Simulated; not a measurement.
# Pr4Sn4Au4, PBE: a self-consistent calculation at fixed positions

Program: an electronic-structure code (development build), plane waves with its own PAW datasets. The cell is a known structure type with other elements put in, then strained and with its atoms displaced. It was generated, and needn't be a real material.

## Input

Lengths are in Å, energies in eV and positions fractional. Keys for the starting density, mixing and convergence are left out.

```yaml
crystal:
  lattice:
    - [2.213581, 3.872786, 0.112889]
    - [-4.372521, -0.031552, -0.034086]
    - [0.122631, 0.398168, 16.240324]
  atoms:
    - { symbol: Pr, position: [0.975795, 0.98284, 0.999712] }
    - { symbol: Pr, position: [0.971101, 0.990293, 0.503098] }
    - { symbol: Sn, position: [0.66102, 0.32772, 0.108856] }
    - { symbol: Sn, position: [0.32147, 0.667918, 0.609065] }
    - { symbol: Sn, position: [0.688641, 0.344356, 0.389684] }
    - { symbol: Sn, position: [0.314915, 0.649496, 0.889745] }
    - { symbol: Au, position: [0.664117, 0.322575, 0.664297] }
    - { symbol: Au, position: [0.34281, 0.697309, 0.156879] }
    - { symbol: Au, position: [0.652968, 0.322914, 0.842448] }
    - { symbol: Au, position: [0.327352, 0.662292, 0.342046] }
    - { symbol: Pr, position: [0.032474, 0.023786, 0.251865] }
    - { symbol: Pr, position: [0.991604, 0.99418, 0.748644] }
kpoints:
  mp_grid: { grid: [5, 5, 2], shift: [0.0, 0.0, 0.0] }
magnetization:
  spin_polarized: false
scf:
  occupations: { method: fermi_dirac }
  lower_state_search: "off"
hamiltonian:
  pseudopotentials: { kind: paw }
  xc: pbe
basis:
  ecutwfc: 420
```

## Result

- Free energy: -104436.9405 eV per cell, -8703.0784 eV per atom (its zero depends on the PAW datasets)
- Energy extrapolated to zero smearing: -104436.1578 eV per cell
- Valence electrons: 184
- k-points at the start of the run: 26
- Spin: not polarised

Electrons near each atom are the smooth valence density's integral over a sphere (radii in Å: Pr 1.40, Sn 1.40, Au 1.40). The spheres may overlap, only waves up to 11 Å⁻¹ are summed, and the values aren't ionic charges.

| Atom | Electrons |
|---|---|
| Pr 1 | 10.47 |
| Pr 2 | 10.47 |
| Sn 3 | 12.58 |
| Sn 4 | 12.55 |
| Sn 5 | 12.56 |
| Sn 6 | 12.55 |
| Au 7 | 18.11 |
| Au 8 | 18.11 |
| Au 9 | 18.10 |
| Au 10 | 18.11 |
| Pr 11 | 10.54 |
| Pr 12 | 10.55 |

Long-wave Fourier components of the smooth valence density, as the integral over the cell of the density times exp(-iG·r), in electrons:

| h k l | d, Å | Re | Im |
|---|---|---|---|
| 0 0 1 | 16.224 | 0.54 | 0.72 |
| 0 0 2 | 8.112 | -19.6 | 0.31 |
| 0 0 3 | 5.408 | 0.95 | -1.52 |
| 0 0 4 | 4.056 | -43.4 | -0.05 |
| 1 0 0 | 3.853 | -17.0 | 0.36 |
| 1 -1 0 | 3.825 | -21.2 | -0.04 |
| 1 0 1 | 3.791 | -21.8 | -0.59 |
| 0 1 0 | 3.780 | -15.3 | 0.12 |
| 1 -1 1 | 3.755 | 18.0 | -0.83 |
| 1 0 -1 | 3.708 | 16.9 | -0.17 |
| 1 -1 -1 | 3.692 | -17.5 | -2.72 |
| 0 1 1 | 3.691 | 20.4 | -0.90 |
| 0 1 -1 | 3.672 | -18.4 | 0.36 |
| 1 0 2 | 3.549 | 8.48 | 4.22 |

This state isn't known to be the ground state. Spin polarisation was switched off, and a magnetic state may lie much lower.
